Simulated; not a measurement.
# Ni16S16, PBE: a self-consistent calculation at fixed positions

Program: an electronic-structure code (development build), plane waves with its own PAW datasets. The cell is a slab in vacuum. It was generated, and needn't be a real material.

## Input

Lengths are in Å, energies in eV and positions fractional. Keys for the starting density, mixing and convergence are left out.

```yaml
crystal:
  lattice:
    - [4.631009, 0.0, 0.0]
    - [0.040772, -3.464077, 0.0]
    - [0.0, 0.0, 40.88783653]
  atoms:
    - { symbol: Ni, position: [0.003159, 0.239312, 0.23072274] }
    - { symbol: Ni, position: [0.015603, 0.718204, 0.30591806] }
    - { symbol: Ni, position: [0.037102, 0.259377, 0.38008562] }
    - { symbol: Ni, position: [0.038834, 0.727915, 0.45879446] }
    - { symbol: Ni, position: [0.050835, 0.26266, 0.53822961] }
    - { symbol: Ni, position: [0.047684, 0.750153, 0.61244458] }
    - { symbol: Ni, position: [0.027806, 0.267347, 0.68776691] }
    - { symbol: Ni, position: [0.033252, 0.767302, 0.76447032] }
    - { symbol: Ni, position: [0.509381, 0.233146, 0.2330466] }
    - { symbol: Ni, position: [0.501993, 0.750358, 0.30896555] }
    - { symbol: Ni, position: [0.537689, 0.268032, 0.38289876] }
    - { symbol: Ni, position: [0.520773, 0.770907, 0.45967373] }
    - { symbol: Ni, position: [0.522594, 0.256203, 0.53366687] }
    - { symbol: Ni, position: [0.523996, 0.7678, 0.61414051] }
    - { symbol: Ni, position: [0.57039, 0.257111, 0.68840199] }
    - { symbol: Ni, position: [0.570798, 0.74089, 0.76483348] }
    - { symbol: S, position: [0.25384, 0.734932, 0.25416974] }
    - { symbol: S, position: [0.27231, 0.260458, 0.3286772] }
    - { symbol: S, position: [0.300588, 0.766754, 0.41022243] }
    - { symbol: S, position: [0.278588, 0.261762, 0.48705733] }
    - { symbol: S, position: [0.276726, 0.729285, 0.5620666] }
    - { symbol: S, position: [0.327204, 0.268524, 0.63647924] }
    - { symbol: S, position: [0.288155, 0.747116, 0.71508879] }
    - { symbol: S, position: [0.306775, 0.243066, 0.79211422] }
    - { symbol: S, position: [0.736454, 0.74815, 0.20788579] }
    - { symbol: S, position: [0.756781, 0.281436, 0.28265891] }
    - { symbol: S, position: [0.775201, 0.730889, 0.36021566] }
    - { symbol: S, position: [0.786476, 0.211569, 0.43277405] }
    - { symbol: S, position: [0.791311, 0.741721, 0.51257951] }
    - { symbol: S, position: [0.803977, 0.230056, 0.58617103] }
    - { symbol: S, position: [0.803226, 0.755727, 0.66469292] }
    - { symbol: S, position: [0.824177, 0.219048, 0.74039899] }
kpoints:
  mp_grid: { grid: [4, 5, 1], shift: [0.0, 0.5, 0.0] }
magnetization:
  spin_polarized: false
scf:
  occupations: { method: fermi_dirac }
  lower_state_search: "off"
hamiltonian:
  pseudopotentials: { kind: paw }
  xc: pbe
efield:
  axis: 3
  dipole_correction: true
basis:
  ecutwfc: 420
```

## Result

- Free energy: -107871.9088 eV per cell, -3370.9972 eV per atom (its zero depends on the PAW datasets)
- Energy extrapolated to zero smearing: -107871.5701 eV per cell
- Valence electrons: 384
- k-points at the start of the run: 11
- Spin: not polarised

Electrons near each atom are the smooth valence density's integral over a sphere (radii in Å: Ni 1.38, S 1.32). The spheres may overlap, only waves up to 11 Å⁻¹ are summed, and the values aren't ionic charges.

| Atom | Electrons |
|---|---|
| Ni 1 | 18.05 |
| Ni 2 | 18.26 |
| Ni 3 | 18.13 |
| Ni 4 | 18.16 |
| Ni 5 | 18.43 |
| Ni 6 | 18.19 |
| Ni 7 | 18.33 |
| Ni 8 | 18.23 |
| Ni 9 | 18.21 |
| Ni 10 | 18.31 |
| Ni 11 | 18.26 |
| Ni 12 | 18.15 |
| Ni 13 | 18.28 |
| Ni 14 | 18.35 |
| Ni 15 | 18.24 |
| Ni 16 | 17.99 |
| S 17 | 5.54 |
| S 18 | 5.68 |
| S 19 | 5.51 |
| S 20 | 5.58 |
| S 21 | 5.59 |
| S 22 | 5.65 |
| S 23 | 5.45 |
| S 24 | 5.22 |
| S 25 | 5.38 |
| S 26 | 5.57 |
| S 27 | 5.63 |
| S 28 | 5.49 |
| S 29 | 5.50 |
| S 30 | 5.49 |
| S 31 | 5.65 |
| S 32 | 5.65 |

Long-wave Fourier components of the smooth valence density, as its integral over the cell times exp(-iG·r), in electrons:

| h k l | d, Å | Re | Im |
|---|---|---|---|
| 0 0 1 | 40.888 | -189 | -2.76 |
| 0 0 2 | 20.444 | -66.4 | -1.24 |
| 0 0 3 | 13.629 | 37.3 | 2.60 |
| 0 0 4 | 10.222 | 52.0 | 0.87 |
| 0 0 5 | 8.178 | 5.79 | 0.19 |
| 0 0 6 | 6.815 | -33.2 | -2.28 |
| 0 0 7 | 5.841 | -30.3 | -1.27 |
| 0 0 8 | 5.111 | 15.7 | 1.22 |
| 1 0 0 | 4.631 | 0.21 | 0.10 |
| 1 0 1 | 4.601 | 0.19 | 7.50 |
| 1 0 -1 | 4.601 | 1.81 | 2.93 |
| 0 0 9 | 4.543 | 40.8 | 3.65 |
| 1 0 2 | 4.516 | 0.31 | -12.5 |
| 1 0 -2 | 4.516 | -6.25 | -7.37 |

This state isn't known to be the ground state.
